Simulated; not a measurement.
# Pb6Y2, a composed functional: a self-consistent calculation at fixed positions

Program: an electronic-structure code (development build), plane waves with its own PAW datasets. The cell is a known structure type with other elements put in, at an estimated volume, with no exact symmetry. It was generated, and needn't be a real material.

## Input

Lengths are in Å, energies in eV and positions fractional. Keys for the starting density, mixing and convergence are left out.

```yaml
crystal:
  lattice:
    - [4.8019678, -0.0287773, -4.71201684]
    - [-0.02989093, 4.73500918, -0.00111363]
    - [4.88543592, -0.03100457, 4.79548397]
  atoms:
    - { symbol: Pb, position: [0.255111, 0.447106, 0.693362] }
    - { symbol: Pb, position: [0.765595, 0.50975, 0.194834] }
    - { symbol: Pb, position: [0.983252, 0.005534, 0.475562] }
    - { symbol: Pb, position: [0.541593, 0.93754, 0.040165] }
    - { symbol: Pb, position: [0.205169, 0.530156, 0.234826] }
    - { symbol: Pb, position: [0.728684, 0.563606, 0.723861] }
    - { symbol: "Y", position: [0.995006, 0.068893, 0.038947] }
    - { symbol: "Y", position: [0.503094, 0.020415, 0.48639] }
kpoints:
  mp_grid: { grid: [3, 4, 3], shift: [0.5, 0.5, 0.0] }
magnetization:
  spin_polarized: false
scf:
  occupations: { method: fermi_dirac }
  lower_state_search: "off"
hamiltonian:
  pseudopotentials: { kind: paw }
  xc: { exchange: { slater: 0.86, rpbe: 0.14 }, correlation: pbe }
basis:
  ecutwfc: 420
```

## Result

- Free energy: -76830.2277 eV per cell, -9603.7785 eV per atom (its zero depends on the PAW datasets)
- Energy extrapolated to zero smearing: -76830.1392 eV per cell
- Valence electrons: 106
- k-points at the start of the run: 18
- Spin: not polarised

Electrons near each atom are the smooth valence density's integral over a sphere (radii in Å: Pb 1.40, Y 1.40). The spheres may overlap, only waves up to 11 Å⁻¹ are summed, and the values aren't ionic charges.

| Atom | Electrons |
|---|---|
| Pb 1 | 12.07 |
| Pb 2 | 12.26 |
| Pb 3 | 12.12 |
| Pb 4 | 12.17 |
| Pb 5 | 12.15 |
| Pb 6 | 12.07 |
| Y 7 | 8.99 |
| Y 8 | 8.87 |

Long-wave Fourier components of the smooth valence density, as its integral over the cell times exp(-iG·r), in electrons:

| h k l | d, Å | Re | Im |
|---|---|---|---|
| 0 0 1 | 6.844 | -1.40 | -8.08 |
| 1 0 0 | 6.726 | 2.90 | 5.17 |
| 1 0 1 | 4.843 | -3.79 | 0.29 |
| 1 0 -1 | 4.753 | -4.38 | 12.2 |
| 0 1 0 | 4.735 | -5.63 | 2.68 |
| 0 1 -1 | 3.910 | -2.80 | 7.25 |
| 1 -1 0 | 3.887 | 4.66 | 9.02 |
| 0 1 1 | 3.877 | 0.46 | -1.83 |
| 1 1 0 | 3.856 | -7.92 | -2.20 |
| 0 0 2 | 3.422 | -2.71 | -18.7 |
| 1 -1 1 | 3.407 | -4.61 | 14.1 |
| 1 1 1 | 3.365 | -4.31 | -10.7 |
| 2 0 0 | 3.363 | -4.57 | -6.72 |
| 1 1 -1 | 3.355 | -4.83 | -5.64 |

This state isn't known to be the ground state.
